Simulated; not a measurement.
# Ni2F6Na2, r2SCAN +U: a self-consistent calculation at fixed positions

Program: an electronic-structure code (development build), plane waves with its own PAW datasets. The cell is a known structure type with other elements put in, at an estimated volume. It was generated, and needn't be a real material.

## Input

Lengths are in Å, energies in eV and positions fractional. Keys for the starting density, mixing and convergence are left out.

```yaml
crystal:
  lattice:
    - [3.94840856, 0.0, 0.0]
    - [0.0, 3.94840856, 0.0]
    - [0.0, 0.0, 7.89681712]
  atoms:
    - { symbol: Ni, position: [0.0, 0.0, 0.0], spin: 2.0 }
    - { symbol: Ni, position: [0.0, 0.0, 0.5], spin: -2.0 }
    - { symbol: F, position: [0.5, 0.0, 0.0] }
    - { symbol: F, position: [0.5, 0.0, 0.5] }
    - { symbol: F, position: [0.0, 0.5, 0.0] }
    - { symbol: F, position: [0.0, 0.5, 0.5] }
    - { symbol: F, position: [0.0, 0.0, 0.25] }
    - { symbol: F, position: [0.0, 0.0, 0.75] }
    - { symbol: Na, position: [0.5, 0.5, 0.25] }
    - { symbol: Na, position: [0.5, 0.5, 0.75] }
kpoints:
  mp_grid: { grid: [5, 5, 3], shift: [0.0, 0.0, 0.0] }
magnetization:
  spin_polarized: true
scf:
  occupations: { method: gaussian, width: 0.01 }
hamiltonian:
  pseudopotentials: { kind: paw }
  xc: r2scan
  hubbard:
    projectors: all-electron-ortho-atomic
    sites: [{ species: Ni, l: d, u_eff: 3.25 }]
basis:
  ecutwfc: 500
```

## Result

- Free energy: -19533.2033 eV per cell, -1953.3203 eV per atom (its zero depends on the PAW datasets)
- Energy extrapolated to zero smearing: -19533.2033 eV per cell
- Valence electrons: 96
- k-points at the start of the run: 12
- Spin: collinear
- Total spin moment of the cell: about 0.0 μB

Electrons near each atom are the smooth valence density's integral over a sphere (radii in Å: Ni 1.38, F 0.96, Na 1.40). The spheres may overlap, only waves up to 11 Å⁻¹ are summed, and the values aren't ionic charges. The spin moments are the program's own, from other spheres that don't overlap.

| Atom | Electrons | Spin moment, μB |
|---|---|---|
| Ni 1 | 17.76 | 1.76 |
| Ni 2 | 17.76 | -1.76 |
| F 3 | 6.77 | 0.05 |
| F 4 | 6.77 | -0.05 |
| F 5 | 6.77 | 0.05 |
| F 6 | 6.77 | -0.05 |
| F 7 | 6.77 | 0.00 |
| F 8 | 6.77 | 0.00 |
| Na 9 | 8.10 | 0.00 |
| Na 10 | 8.10 | 0.00 |

Long-wave Fourier components of the smooth valence density, as the integral over the cell of the density times exp(-iG·r), in electrons:

| h k l | d, Å | Re | Im |
|---|---|---|---|
| 0 0 2 | 3.948 | 27.5 | 0.00 |
| 0 1 0 | 3.948 | 27.5 | 0.00 |
| 1 0 0 | 3.948 | 27.5 | 0.00 |
| 0 1 2 | 2.792 | 28.2 | 0.00 |
| 0 1 -2 | 2.792 | 28.2 | 0.00 |
| 1 0 2 | 2.792 | 28.2 | 0.00 |
| 1 0 -2 | 2.792 | 28.2 | 0.00 |
| 1 1 0 | 2.792 | 28.2 | 0.00 |
| 1 -1 0 | 2.792 | 28.2 | 0.00 |
| 1 1 2 | 2.280 | -15.9 | 0.00 |
| 1 1 -2 | 2.280 | -15.9 | 0.00 |
| 1 -1 2 | 2.280 | -15.9 | 0.00 |
| 1 -1 -2 | 2.280 | -15.9 | 0.00 |
| 0 0 4 | 1.974 | 55.1 | 0.00 |

This state isn't known to be the ground state.
